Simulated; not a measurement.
# Cl4Mn2, a composed functional: a self-consistent calculation at fixed positions

Program: an electronic-structure code (development build), plane waves with its own PAW datasets. The cell is a known structure type with other elements put in, at an estimated volume. It was generated, and needn't be a real material.

## Input

Lengths are in Å, energies in eV and positions fractional. Keys for the starting density, mixing and convergence are left out.

```yaml
crystal:
  lattice:
    - [6.000353, 0.0, 0.0]
    - [0.0, 6.000353, 0.0]
    - [0.0, 0.0, 4.087276]
  atoms:
    - { symbol: Cl, position: [0.3046, 0.3046, 0.0] }
    - { symbol: Cl, position: [0.1954, 0.8046, 0.5] }
    - { symbol: Cl, position: [0.6954, 0.6954, 0.0] }
    - { symbol: Cl, position: [0.8046, 0.1954, 0.5] }
    - { symbol: Mn, position: [0.0, 0.0, 0.0] }
    - { symbol: Mn, position: [0.5, 0.5, 0.5] }
kpoints:
  mp_grid: { grid: [3, 3, 5], shift: [0.0, 0.0, 0.0] }
magnetization:
  spin_polarized: false
scf:
  occupations: { method: tetrahedron }
  lower_state_search: "off"
hamiltonian:
  pseudopotentials: { kind: paw }
  xc: { exchange: r2scan, correlation: pbe }
basis:
  ecutwfc: 500
```

## Result

- Free energy: -12142.7268 eV per cell, -2023.7878 eV per atom (its zero depends on the PAW datasets)
- Valence electrons: 58
- k-points at the start of the run: 9
- Spin: not polarised

Electrons near each atom are the smooth valence density's integral over a sphere (radii in Å: Cl 1.28, Mn 1.40). The spheres may overlap, only waves up to 11 Å⁻¹ are summed, and the values aren't ionic charges.

| Atom | Electrons |
|---|---|
| Cl 1 | 6.20 |
| Cl 2 | 6.20 |
| Cl 3 | 6.20 |
| Cl 4 | 6.20 |
| Mn 5 | 13.76 |
| Mn 6 | 13.76 |

Long-wave Fourier components of the smooth valence density, as its integral over the cell times exp(-iG·r), in electrons:

| h k l | d, Å | Re | Im |
|---|---|---|---|
| 1 1 0 | 4.243 | 26.2 | 0.00 |
| 1 -1 0 | 4.243 | 26.2 | 0.00 |
| 0 1 1 | 3.378 | 16.4 | 0.00 |
| 0 1 -1 | 3.378 | 16.4 | 0.00 |
| 1 0 1 | 3.378 | 16.4 | 0.00 |
| 1 0 -1 | 3.378 | 16.4 | 0.00 |
| 0 2 0 | 3.000 | 9.92 | 0.00 |
| 2 0 0 | 3.000 | 9.92 | 0.00 |
| 1 1 1 | 2.944 | -12.0 | 0.00 |
| 1 1 -1 | 2.944 | -12.0 | 0.00 |
| 1 -1 1 | 2.944 | 12.0 | 0.00 |
| 1 -1 -1 | 2.944 | 12.0 | 0.00 |
| 1 2 0 | 2.683 | 6.97 | 0.00 |
| 1 -2 0 | 2.683 | -6.97 | 0.00 |

This state isn't known to be the ground state.
